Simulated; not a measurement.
# GaCl, r2SCAN: a self-consistent calculation at fixed positions

Program: an electronic-structure code (development build), plane waves with its own PAW datasets. The cell is a known structure type with other elements put in, at an estimated volume. It was generated, and needn't be a real material.

## Input

Lengths are in Å, energies in eV and positions fractional. Keys for the starting density, mixing and convergence are left out.

```yaml
crystal:
  lattice:
    - [3.605591, 0.0, 0.0]
    - [0.0, 3.605591, 0.0]
    - [0.0, 0.0, 3.605591]
  atoms:
    - { symbol: Ga, position: [0.0, 0.0, 0.0] }
    - { symbol: Cl, position: [0.5, 0.5, 0.5] }
kpoints:
  mp_grid: { grid: [5, 5, 5], shift: [0.5, 0.5, 0.5] }
magnetization:
  spin_polarized: false
scf:
  occupations: { method: methfessel_paxton, width: 0.0152 }
  lower_state_search: "off"
hamiltonian:
  pseudopotentials: { kind: paw }
  xc: r2scan
basis:
  ecutwfc: 500
```

## Result

- Free energy: -4875.0791 eV per cell, -2437.5396 eV per atom (its zero depends on the PAW datasets)
- Energy extrapolated to zero smearing: -4875.0791 eV per cell
- Valence electrons: 20
- k-points at the start of the run: 10
- Spin: not polarised

Electrons near each atom are the smooth valence density's integral over a sphere (radii in Å: Ga 1.40, Cl 1.28). The spheres may overlap, only waves up to 11 Å⁻¹ are summed, and the values aren't ionic charges.

| Atom | Electrons |
|---|---|
| Ga 1 | 11.42 |
| Cl 2 | 6.19 |

Long-wave Fourier components of the smooth valence density, as the integral over the cell of the density times exp(-iG·r), in electrons:

| h k l | d, Å | Re | Im |
|---|---|---|---|
| 0 0 1 | 3.606 | 5.42 | 0.00 |
| 0 1 0 | 3.606 | 5.42 | 0.00 |
| 1 0 0 | 3.606 | 5.42 | 0.00 |
| 0 1 1 | 2.550 | 10.9 | 0.00 |
| 0 1 -1 | 2.550 | 10.9 | 0.00 |
| 1 0 1 | 2.550 | 10.9 | 0.00 |
| 1 0 -1 | 2.550 | 10.9 | 0.00 |
| 1 1 0 | 2.550 | 10.9 | 0.00 |
| 1 -1 0 | 2.550 | 10.9 | 0.00 |
| 1 1 1 | 2.082 | 5.69 | 0.00 |
| 1 1 -1 | 2.082 | 5.69 | 0.00 |
| 1 -1 1 | 2.082 | 5.69 | 0.00 |
| 1 -1 -1 | 2.082 | 5.69 | 0.00 |
| 0 0 2 | 1.803 | 7.29 | 0.00 |

This state isn't known to be the ground state.
